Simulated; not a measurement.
# Ba2Ti2O6, r2SCAN: a self-consistent calculation at fixed positions

Program: an electronic-structure code (development build), plane waves with its own PAW datasets. The cell matches entry 9014756 of the Crystallography Open Database, at 0.981 times its volume per atom.

## Input

Lengths are in Å, energies in eV and positions fractional. Keys for the starting density, mixing and convergence are left out.

```yaml
crystal:
  lattice:
    - [3.98896398, 3.97867966, 0.0]
    - [0.02054876, 3.98893417, 3.97865979]
    - [3.98896398, 0.01025451, 3.97865979]
  atoms:
    - { symbol: Ba, position: [0.0, 0.0, 0.0] }
    - { symbol: Ba, position: [0.5, 0.5, 0.5] }
    - { symbol: Ti, position: [0.243, 0.243, 0.243] }
    - { symbol: Ti, position: [0.743, 0.743, 0.743] }
    - { symbol: O, position: [0.49915, 0.00925, 0.00925] }
    - { symbol: O, position: [0.99915, 0.50925, 0.50925] }
    - { symbol: O, position: [0.00925, 0.49915, 0.00925] }
    - { symbol: O, position: [0.50925, 0.99915, 0.50925] }
    - { symbol: O, position: [0.00925, 0.00925, 0.49915] }
    - { symbol: O, position: [0.50925, 0.50925, 0.99915] }
kpoints:
  mp_grid: { grid: [4, 4, 4], shift: [0.5, 0.5, 0.5] }
magnetization:
  spin_polarized: false
scf:
  occupations: { method: fermi_dirac, width: 0.1018 }
hamiltonian:
  pseudopotentials: { kind: paw }
  xc: r2scan
basis:
  ecutwfc: 500
```

## Result

- Free energy: -20367.6061 eV per cell, -2036.7606 eV per atom (its zero depends on the PAW datasets)
- Energy extrapolated to zero smearing: -20367.6061 eV per cell
- Valence electrons: 80
- k-points at the start of the run: 10
- Spin: not polarised

Electrons near each atom are the smooth valence density's integral over a sphere (radii in Å: Ba 1.40, Ti 1.40, O 0.95). The spheres may overlap, only waves up to 11 Å⁻¹ are summed, and the values aren't ionic charges.

| Atom | Electrons |
|---|---|
| Ba 1 | 7.45 |
| Ba 2 | 7.45 |
| Ti 3 | 12.00 |
| Ti 4 | 12.00 |
| O 5 | 5.77 |
| O 6 | 5.77 |
| O 7 | 5.77 |
| O 8 | 5.77 |
| O 9 | 5.77 |
| O 10 | 5.77 |

Long-wave Fourier components of the smooth valence density, as its integral over the cell times exp(-iG·r), in electrons:

| h k l | d, Å | Re | Im |
|---|---|---|---|
| 0 1 1 | 3.979 | -17.0 | -1.66 |
| 1 0 1 | 3.979 | -17.0 | -1.66 |
| 1 1 0 | 3.979 | -17.0 | -1.66 |
| 1 1 2 | 2.817 | 10.9 | 4.49 |
| 1 2 1 | 2.817 | 10.9 | 4.49 |
| 2 1 1 | 2.817 | 10.9 | 4.49 |
| 1 0 -1 | 2.810 | 10.9 | 0.00 |
| 1 -1 0 | 2.810 | 10.9 | 0.00 |
| 0 1 -1 | 2.810 | 10.9 | 0.00 |
| 2 2 2 | 2.303 | 14.0 | -7.89 |
| 0 0 2 | 2.295 | 14.0 | -2.64 |
| 0 2 0 | 2.295 | 14.0 | -2.64 |
| 2 0 0 | 2.295 | 14.0 | -2.64 |
| 0 2 2 | 1.989 | 29.1 | -1.08 |

This state isn't known to be the ground state.
